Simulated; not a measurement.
# Hf4FeSi4, a composed functional: a self-consistent calculation at fixed positions

Program: an electronic-structure code (development build), plane waves with its own PAW datasets. The cell is a known structure type with other elements put in, at an estimated volume. It was generated, and needn't be a real material.

## Input

Lengths are in Å, energies in eV and positions fractional. Keys for the starting density, mixing and convergence are left out.

```yaml
crystal:
  lattice:
    - [0.0, 3.756942, 0.0]
    - [4.856483, -1.878471, 0.0]
    - [-1.903829, 1.878471, -8.151287]
  atoms:
    - { symbol: Hf, position: [0.10824, 0.83548, 0.619] }
    - { symbol: Hf, position: [0.89176, 0.16452, 0.381] }
    - { symbol: Hf, position: [0.75394, 0.34985, 0.84197] }
    - { symbol: Hf, position: [0.24606, 0.65015, 0.15803] }
    - { symbol: Fe, position: [0.0, 0.0, 0.0] }
    - { symbol: Si, position: [0.384, 0.3815, 0.6135] }
    - { symbol: Si, position: [0.616, 0.6185, 0.3865] }
    - { symbol: Si, position: [0.4622, 0.7747, 0.8503] }
    - { symbol: Si, position: [0.5378, 0.2253, 0.1497] }
kpoints:
  mp_grid: { grid: [5, 4, 3], shift: [0.0, 0.0, 0.0] }
magnetization:
  spin_polarized: false
scf:
  occupations: { method: gaussian, width: 0.0615 }
  lower_state_search: "off"
hamiltonian:
  pseudopotentials: { kind: paw }
  xc: { exchange: r2scan, correlation: pbe }
basis:
  ecutwfc: 500
```

## Result

- Free energy: -69972.1151 eV per cell, -7774.6795 eV per atom (its zero depends on the PAW datasets)
- Energy extrapolated to zero smearing: -69972.1099 eV per cell
- Valence electrons: 136
- k-points at the start of the run: 31
- Spin: not polarised

Electrons near each atom are the smooth valence density's integral over a sphere (radii in Å: Hf 1.40, Fe 1.40, Si 1.40). The spheres may overlap, only waves up to 11 Å⁻¹ are summed, and the values aren't ionic charges.

| Atom | Electrons |
|---|---|
| Hf 1 | 24.03 |
| Hf 2 | 24.03 |
| Hf 3 | 23.98 |
| Hf 4 | 23.98 |
| Fe 5 | 15.98 |
| Si 6 | 3.86 |
| Si 7 | 3.86 |
| Si 8 | 3.86 |
| Si 9 | 3.86 |

Long-wave Fourier components of the smooth valence density, as its integral over the cell times exp(-iG·r), in electrons:

| h k l | d, Å | Re | Im |
|---|---|---|---|
| 0 0 1 | 8.151 | 5.00 | 0.00 |
| 0 1 0 | 4.729 | 7.87 | 0.00 |
| 0 1 -1 | 4.566 | -15.5 | 0.00 |
| 0 0 2 | 4.076 | -0.84 | 0.00 |
| 0 1 1 | 3.738 | -9.89 | 0.00 |
| 0 1 -2 | 3.507 | -33.3 | 0.00 |
| 1 0 0 | 3.474 | 37.6 | 0.00 |
| 1 -1 1 | 3.474 | 37.6 | 0.00 |
| 1 0 1 | 3.357 | -21.9 | 0.00 |
| 1 -1 0 | 3.357 | -21.9 | 0.00 |
| 1 0 -1 | 3.057 | 4.96 | 0.00 |
| 1 -1 2 | 3.057 | 4.96 | 0.00 |
| 1 0 2 | 2.831 | -39.1 | 0.00 |
| 1 -1 -1 | 2.831 | -39.1 | 0.00 |

This state isn't known to be the ground state.
